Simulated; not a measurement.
# YCu2Se2, B3LYP: a self-consistent calculation at fixed positions

Program: an electronic-structure code (development build), plane waves with its own PAW datasets. The cell is a crystal's, with a point defect. It was generated, and needn't be a real material.

## Input

Lengths are in Å, energies in eV and positions fractional. Keys for the starting density, mixing and convergence are left out.

```yaml
crystal:
  lattice:
    - [-2.721699, 2.723473, -0.026521]
    - [2.710611, -0.074714, 6.429724]
    - [2.681757, 2.683728, -0.019159]
  atoms:
    - { symbol: "Y", position: [0.535601, 0.025237, 0.443032], spin: 0.0 }
    - { symbol: Cu, position: [0.195169, 0.469944, 0.275252], spin: 1.0 }
    - { symbol: Cu, position: [0.695489, 0.476182, 0.75688], spin: 1.0 }
    - { symbol: Se, position: [0.171162, 0.307132, 0.877745], spin: 0.0 }
    - { symbol: Se, position: [0.844952, 0.715141, 0.118203], spin: 0.0 }
kpoints:
  mp_grid: { grid: [3, 2, 3], shift: [0, 0, 0] }
magnetization:
  spin_polarized: true
scf:
  occupations: { method: fermi_dirac, width: 0.1385 }
hamiltonian:
  pseudopotentials: { kind: paw }
  xc: b3lyp
basis:
  ecutwfc: 420
```

## Result

The hybrid ran on the mesh above. Its free energy and density were then corrected to a 5×3×5 mesh, by adding the change that a BLYP run showed between the two meshes.

- Free energy: -28084.1273 eV per cell, -5616.8255 eV per atom (its zero depends on the PAW datasets)
- Valence electrons: 81
- k-points at the start of the run: 10
- Spin: collinear
- Total spin moment of the cell: about 0.1 μB

Electrons near each atom are the smooth valence density's integral over a sphere (radii in Å: Y 1.40, Cu 1.40, Se 1.40). The spheres may overlap, only waves up to 11 Å⁻¹ are summed, and the values aren't ionic charges. The spin moments are the program's own, from other spheres that don't overlap.

| Atom | Electrons | Spin moment, μB |
|---|---|---|
| Y 1 | 8.72 | 0.04 |
| Cu 2 | 19.22 | 0.00 |
| Cu 3 | 19.31 | 0.00 |
| Se 4 | 15.94 | 0.00 |
| Se 5 | 15.26 | 0.00 |

Long-wave Fourier components of the smooth valence density, as its integral over the cell times exp(-iG·r), in electrons:

| h k l | d, Å | Re | Im |
|---|---|---|---|
| 0 1 0 | 6.425 | -34.5 | -6.79 |
| 1 -1 0 | 3.702 | 10.8 | 0.83 |
| 1 0 0 | 3.674 | 6.62 | 0.82 |
| 0 0 1 | 3.649 | 10.2 | -1.86 |
| 0 1 1 | 3.629 | 6.06 | -1.79 |
| 0 2 0 | 3.213 | 14.8 | 10.9 |
| 1 -2 0 | 2.883 | -25.2 | -2.21 |
| 0 1 -1 | 2.854 | -20.3 | 4.55 |
| 1 1 0 | 2.844 | -25.3 | 4.00 |
| 0 2 1 | 2.826 | -25.9 | 2.30 |
| 1 0 1 | 2.703 | -2.96 | -6.88 |
| 1 -1 -1 | 2.701 | -2.44 | -9.31 |
| 1 -1 1 | 2.507 | 30.1 | 3.16 |
| 1 -2 -1 | 2.493 | 23.6 | 1.27 |

This state isn't known to be the ground state.
